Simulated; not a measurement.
# Li2Ni2Cr2O8, PBE +U: a self-consistent calculation at fixed positions

Program: an electronic-structure code (development build), plane waves with its own PAW datasets. The cell is a known structure type with other elements put in, at an estimated volume. It was generated, and needn't be a real material.

## Input

Lengths are in Å, energies in eV and positions fractional. Keys for the starting density, mixing and convergence are left out.

```yaml
crystal:
  lattice:
    - [0.0, 5.69656618, 0.0]
    - [5.55241125, 0.0, 0.0]
    - [2.77620612, 2.84828359, -4.2942442]
  atoms:
    - { symbol: Li, position: [0.0, 0.0, 0.5], spin: 0.0 }
    - { symbol: Li, position: [0.0, 0.5, 0.5], spin: 0.0 }
    - { symbol: Ni, position: [0.0, 0.0, 0.0], spin: -2.0 }
    - { symbol: Ni, position: [0.5, 0.0, 0.0], spin: -2.0 }
    - { symbol: Cr, position: [0.636, 0.386, 0.228], spin: 3.0 }
    - { symbol: Cr, position: [0.364, 0.614, 0.772], spin: 3.0 }
    - { symbol: O, position: [0.2912, 0.2748, 0.4504], spin: 0.0 }
    - { symbol: O, position: [0.7584, 0.2748, 0.4504], spin: 0.0 }
    - { symbol: O, position: [0.7088, 0.7252, 0.5496], spin: 0.0 }
    - { symbol: O, position: [0.2416, 0.7252, 0.5496], spin: 0.0 }
    - { symbol: O, position: [0.2493, 0.2345, 0.0014], spin: 0.0 }
    - { symbol: O, position: [0.2493, 0.7641, 0.0014], spin: 0.0 }
    - { symbol: O, position: [0.7507, 0.2359, 0.9986], spin: 0.0 }
    - { symbol: O, position: [0.7507, 0.7655, 0.9986], spin: 0.0 }
kpoints:
  mp_grid: { grid: [4, 4, 4], shift: [0.0, 0.0, 0.5] }
magnetization:
  spin_polarized: true
scf:
  occupations: { method: gaussian, width: 0.0772 }
hamiltonian:
  pseudopotentials: { kind: paw }
  xc: pbe
  hubbard:
    projectors: all-electron-ortho-atomic
    sites: [{ species: Ni, l: d, u: 7.14, j: 0.88 }]
basis:
  ecutwfc: 420
```

## Result

- Free energy: -23383.2110 eV per cell, -1670.2294 eV per atom (its zero depends on the PAW datasets)
- Energy extrapolated to zero smearing: -23383.2064 eV per cell
- Valence electrons: 118
- k-points at the start of the run: 32 (the crystal's symmetry wasn't imposed)
- Spin: collinear
- Total spin moment of the cell: about -2.0 μB

Electrons near each atom are the smooth valence density's integral over a sphere (radii in Å: Li 1.40, Ni 1.38, Cr 1.40, O 0.95). The spheres may overlap, only waves up to 11 Å⁻¹ are summed, and the values aren't ionic charges. The spin moments are the program's own, from other spheres that don't overlap.

| Atom | Electrons | Spin moment, μB |
|---|---|---|
| Li 1 | 3.38 | 0.01 |
| Li 2 | 3.38 | 0.01 |
| Ni 3 | 17.93 | -1.64 |
| Ni 4 | 17.93 | -1.64 |
| Cr 5 | 16.12 | 0.68 |
| Cr 6 | 16.12 | 0.68 |
| O 7 | 5.75 | -0.03 |
| O 8 | 5.75 | -0.03 |
| O 9 | 5.75 | -0.03 |
| O 10 | 5.75 | -0.03 |
| O 11 | 5.79 | -0.05 |
| O 12 | 5.79 | -0.05 |
| O 13 | 5.79 | -0.05 |
| O 14 | 5.79 | -0.05 |

Long-wave Fourier components of the smooth valence density, as its integral over the cell times exp(-iG·r), in electrons:

| h k l | d, Å | Re | Im |
|---|---|---|---|
| 1 0 1 | 4.747 | 12.5 | 0.00 |
| 1 0 0 | 4.747 | -12.5 | 0.00 |
| 0 1 1 | 4.663 | 12.7 | 0.00 |
| 0 1 0 | 4.663 | 12.7 | 0.00 |
| 0 0 1 | 4.294 | 30.2 | 0.00 |
| 1 1 2 | 2.917 | -18.4 | 0.00 |
| 1 -1 -1 | 2.917 | 18.4 | 0.00 |
| 1 -1 1 | 2.917 | -18.4 | 0.00 |
| 1 1 0 | 2.917 | 18.4 | 0.00 |
| 2 0 1 | 2.848 | 4.36 | 0.00 |
| 0 2 1 | 2.776 | 39.8 | 0.00 |
| 1 0 2 | 2.558 | 15.5 | 0.00 |
| 1 0 -1 | 2.558 | -15.5 | 0.00 |
| 0 1 2 | 2.545 | 42.5 | 0.00 |

This state isn't known to be the ground state.
